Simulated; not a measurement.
# Cs2Cu2O8, r2SCAN +U: a self-consistent calculation at fixed positions

Program: an electronic-structure code (development build), plane waves with its own PAW datasets. The cell is a known structure type with other elements put in, at an estimated volume. It was generated, and needn't be a real material.

## Input

Lengths are in Å, energies in eV and positions fractional. Keys for the starting density, mixing and convergence are left out.

```yaml
crystal:
  lattice:
    - [3.81899644, 3.81899644, 7.63799289]
    - [-3.81899644, 3.81899644, 0.0]
    - [3.81899644, 3.81899644, 0.0]
  atoms:
    - { symbol: Cs, position: [0.0, 0.5, 0.5] }
    - { symbol: Cs, position: [0.5, 0.0, 0.5] }
    - { symbol: Cu, position: [0.0, 0.0, 0.0] }
    - { symbol: Cu, position: [0.5, 0.5, 0.0] }
    - { symbol: O, position: [0.127, 0.0, 0.127] }
    - { symbol: O, position: [0.627, 0.5, 0.127] }
    - { symbol: O, position: [0.373, 0.246, 0.127] }
    - { symbol: O, position: [0.873, 0.746, 0.127] }
    - { symbol: O, position: [0.127, 0.0, 0.619] }
    - { symbol: O, position: [0.627, 0.5, 0.619] }
    - { symbol: O, position: [0.373, 0.754, 0.127] }
    - { symbol: O, position: [0.873, 0.254, 0.127] }
kpoints:
  mp_grid: { grid: [3, 4, 4], shift: [0.0, 0.5, 0.0] }
magnetization:
  spin_polarized: true
scf:
  occupations: { method: fermi_dirac, width: 0.0101 }
hamiltonian:
  pseudopotentials: { kind: paw }
  xc: r2scan
  hubbard:
    projectors: all-electron-ortho-atomic
    sites: [{ species: Cu, l: d, u_eff: 5.46 }]
basis:
  ecutwfc: 500
```

## Result

- Free energy: -29155.4693 eV per cell, -2429.6224 eV per atom (its zero depends on the PAW datasets)
- Energy extrapolated to zero smearing: -29155.4693 eV per cell
- Valence electrons: 104
- k-points at the start of the run: 24 (the crystal's symmetry wasn't imposed)
- Spin: collinear
- Total spin moment of the cell: about 0.0 μB

Electrons near each atom are the smooth valence density's integral over a sphere (radii in Å: Cs 1.40, Cu 1.40, O 0.95). The spheres may overlap, only waves up to 11 Å⁻¹ are summed, and the values aren't ionic charges. The spin moments are the program's own, from other spheres that don't overlap.

| Atom | Electrons | Spin moment, μB |
|---|---|---|
| Cs 1 | 6.71 | 0.02 |
| Cs 2 | 6.71 | -0.02 |
| Cu 3 | 21.53 | 1.01 |
| Cu 4 | 21.53 | -1.01 |
| O 5 | 5.46 | 0.95 |
| O 6 | 5.45 | -0.95 |
| O 7 | 5.46 | -0.94 |
| O 8 | 5.46 | 0.94 |
| O 9 | 5.45 | 0.95 |
| O 10 | 5.46 | -0.95 |
| O 11 | 5.46 | -0.94 |
| O 12 | 5.46 | 0.94 |

Long-wave Fourier components of the smooth valence density, as its integral over the cell times exp(-iG·r), in electrons:

| h k l | d, Å | Re | Im |
|---|---|---|---|
| 0 0 1 | 4.410 | 36.5 | -15.5 |
| 1 1 0 | 4.410 | 36.5 | -15.5 |
| 1 -1 0 | 4.410 | 36.5 | -15.5 |
| 2 0 1 | 4.410 | 36.5 | 15.5 |
| 2 0 0 | 3.819 | 39.2 | 0.02 |
| 1 1 1 | 3.819 | 39.2 | 0.00 |
| 1 -1 1 | 3.819 | 39.2 | 0.00 |
| 0 1 1 | 3.416 | -0.03 | -0.09 |
| 0 1 -1 | 3.416 | -0.03 | 0.09 |
| 2 1 1 | 3.416 | 0.03 | -0.09 |
| 2 -1 1 | 3.416 | 0.03 | -0.09 |
| 1 0 -1 | 3.118 | -0.13 | -0.25 |
| 3 0 1 | 3.118 | 0.13 | 0.25 |
| 1 1 -1 | 2.700 | 31.9 | 0.00 |

This state isn't known to be the ground state.
